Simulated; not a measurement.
# Ca2Co6B8, a composed functional: a self-consistent calculation at fixed positions

Program: an electronic-structure code (development build), plane waves with its own PAW datasets. The cell is a known structure type with other elements put in, at an estimated volume. It was generated, and needn't be a real material.

## Input

Lengths are in Å, energies in eV and positions fractional. Keys for the starting density, mixing and convergence are left out.

```yaml
crystal:
  lattice:
    - [5.472719, 0.0, 0.0]
    - [0.0, 5.472719, 0.0]
    - [0.0, 0.0, 5.472719]
  atoms:
    - { symbol: Ca, position: [0.0, 0.0, 0.0] }
    - { symbol: Ca, position: [0.5, 0.5, 0.5] }
    - { symbol: Co, position: [0.25, 0.0, 0.5] }
    - { symbol: Co, position: [0.5, 0.75, 0.0] }
    - { symbol: Co, position: [0.75, 0.0, 0.5] }
    - { symbol: Co, position: [0.5, 0.25, 0.0] }
    - { symbol: Co, position: [0.0, 0.5, 0.75] }
    - { symbol: Co, position: [0.0, 0.5, 0.25] }
    - { symbol: B, position: [0.25, 0.25, 0.25] }
    - { symbol: B, position: [0.25, 0.75, 0.75] }
    - { symbol: B, position: [0.75, 0.75, 0.25] }
    - { symbol: B, position: [0.75, 0.25, 0.75] }
    - { symbol: B, position: [0.75, 0.75, 0.75] }
    - { symbol: B, position: [0.75, 0.25, 0.25] }
    - { symbol: B, position: [0.25, 0.25, 0.75] }
    - { symbol: B, position: [0.25, 0.75, 0.25] }
kpoints:
  mp_grid: { grid: [4, 4, 4], shift: [0.5, 0.5, 0.5] }
magnetization:
  spin_polarized: false
scf:
  occupations: { method: fermi_dirac }
  lower_state_search: "off"
hamiltonian:
  pseudopotentials: { kind: paw }
  xc: { exchange: rpw86, correlation: lyp }
basis:
  ecutwfc: 420
```

## Result

- Free energy: -35845.9605 eV per cell, -2240.3725 eV per atom (its zero depends on the PAW datasets)
- Energy extrapolated to zero smearing: -35845.7917 eV per cell
- Valence electrons: 146
- k-points at the start of the run: 4
- Spin: not polarised

Electrons near each atom are the smooth valence density's integral over a sphere (radii in Å: Ca 1.40, Co 1.39, B 1.15). The spheres may overlap, only waves up to 11 Å⁻¹ are summed, and the values aren't ionic charges.

| Atom | Electrons |
|---|---|
| Ca 1 | 9.16 |
| Ca 2 | 9.16 |
| Co 3 | 17.39 |
| Co 4 | 17.39 |
| Co 5 | 17.39 |
| Co 6 | 17.39 |
| Co 7 | 17.39 |
| Co 8 | 17.39 |
| B 9 | 3.09 |
| B 10 | 3.09 |
| B 11 | 3.09 |
| B 12 | 3.09 |
| B 13 | 3.09 |
| B 14 | 3.09 |
| B 15 | 3.09 |
| B 16 | 3.09 |

Long-wave Fourier components of the smooth valence density, as its integral over the cell times exp(-iG·r), in electrons:

| h k l | d, Å | Re | Im |
|---|---|---|---|
| 0 1 1 | 3.870 | -14.3 | 0.00 |
| 0 1 -1 | 3.870 | -14.3 | 0.00 |
| 1 0 1 | 3.870 | -14.3 | 0.00 |
| 1 0 -1 | 3.870 | -14.3 | 0.00 |
| 1 1 0 | 3.870 | -14.3 | 0.00 |
| 1 -1 0 | 3.870 | -14.3 | 0.00 |
| 0 0 2 | 2.736 | 24.7 | 0.00 |
| 0 2 0 | 2.736 | 24.7 | 0.00 |
| 2 0 0 | 2.736 | 24.7 | 0.00 |
| 0 1 2 | 2.447 | 44.7 | 0.00 |
| 0 1 -2 | 2.447 | 44.7 | 0.00 |
| 0 2 1 | 2.447 | -44.7 | 0.00 |
| 0 2 -1 | 2.447 | -44.7 | 0.00 |
| 1 0 2 | 2.447 | -44.7 | 0.00 |

This state isn't known to be the ground state.
